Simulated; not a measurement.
# Hg12, r2SCAN: a self-consistent calculation at fixed positions

Program: an electronic-structure code (development build), plane waves with its own PAW datasets. The cell is a slab in vacuum. It was generated, and needn't be a real material.

## Input

Lengths are in Å, energies in eV and positions fractional. Keys for the starting density, mixing and convergence are left out.

```yaml
crystal:
  lattice:
    - [4.431831, 0.0, 0.0]
    - [-2.36398, 3.928955, 0.0]
    - [0.0, 0.0, 30.0708102]
  atoms:
    - { symbol: Hg, position: [0.938964, 0.957344, 0.28788526] }
    - { symbol: Hg, position: [0.025598, 0.060467, 0.53679547] }
    - { symbol: Hg, position: [0.003053, 0.954783, 0.4064999] }
    - { symbol: Hg, position: [0.086978, 0.012348, 0.64932587] }
    - { symbol: Hg, position: [0.7778, 0.425069, 0.47212423] }
    - { symbol: Hg, position: [0.741524, 0.416565, 0.71733386] }
    - { symbol: Hg, position: [0.36256, 0.741026, 0.28266615] }
    - { symbol: Hg, position: [0.3772, 0.719189, 0.52954827] }
    - { symbol: Hg, position: [0.408983, 0.667875, 0.40380649] }
    - { symbol: Hg, position: [0.386795, 0.677723, 0.66836488] }
    - { symbol: Hg, position: [0.749191, 0.397212, 0.34203395] }
    - { symbol: Hg, position: [0.782885, 0.376702, 0.59610828] }
kpoints:
  mp_grid: { grid: [5, 5, 1], shift: [0.5, 0.5, 0.0] }
magnetization:
  spin_polarized: false
scf:
  occupations: { method: fermi_dirac }
  lower_state_search: "off"
hamiltonian:
  pseudopotentials: { kind: paw }
  xc: r2scan
efield:
  axis: 3
  dipole_correction: true
  amplitude: -0.05
basis:
  ecutwfc: 500
```

## Result

- Free energy: -165926.5250 eV per cell, -13827.2104 eV per atom (its zero depends on the PAW datasets)
- Energy extrapolated to zero smearing: -165926.4716 eV per cell
- Valence electrons: 240
- k-points at the start of the run: 13
- Spin: not polarised

Electrons near each atom are the smooth valence density's integral over a sphere (radii in Å: Hg 1.40). The spheres may overlap, only waves up to 11 Å⁻¹ are summed, and the values aren't ionic charges.

| Atom | Electrons |
|---|---|
| Hg 1 | 19.06 |
| Hg 2 | 18.85 |
| Hg 3 | 18.98 |
| Hg 4 | 18.78 |
| Hg 5 | 18.61 |
| Hg 6 | 18.58 |
| Hg 7 | 19.03 |
| Hg 8 | 18.85 |
| Hg 9 | 18.97 |
| Hg 10 | 18.80 |
| Hg 11 | 18.65 |
| Hg 12 | 18.62 |

Long-wave Fourier components of the smooth valence density, as its integral over the cell times exp(-iG·r), in electrons:

| h k l | d, Å | Re | Im |
|---|---|---|---|
| 0 0 1 | 30.071 | -153 | -8.87 |
| 0 0 2 | 15.035 | -1.63 | 0.44 |
| 0 0 3 | 10.024 | 55.8 | 10.8 |
| 0 0 4 | 7.518 | -2.00 | -3.87 |
| 0 0 5 | 6.014 | -36.7 | -8.65 |
| 0 0 6 | 5.012 | 5.82 | -2.94 |
| 0 0 7 | 4.296 | 27.2 | 36.2 |
| 0 1 0 | 3.929 | -9.07 | 23.7 |
| 1 -1 0 | 3.922 | -3.76 | 0.35 |
| 0 1 1 | 3.896 | 26.2 | -25.7 |
| 0 1 -1 | 3.896 | -14.7 | 3.09 |
| 1 -1 1 | 3.889 | 13.9 | -8.38 |
| 1 -1 -1 | 3.889 | -12.5 | 4.91 |
| 0 1 2 | 3.801 | -12.6 | -9.78 |

This state isn't known to be the ground state.
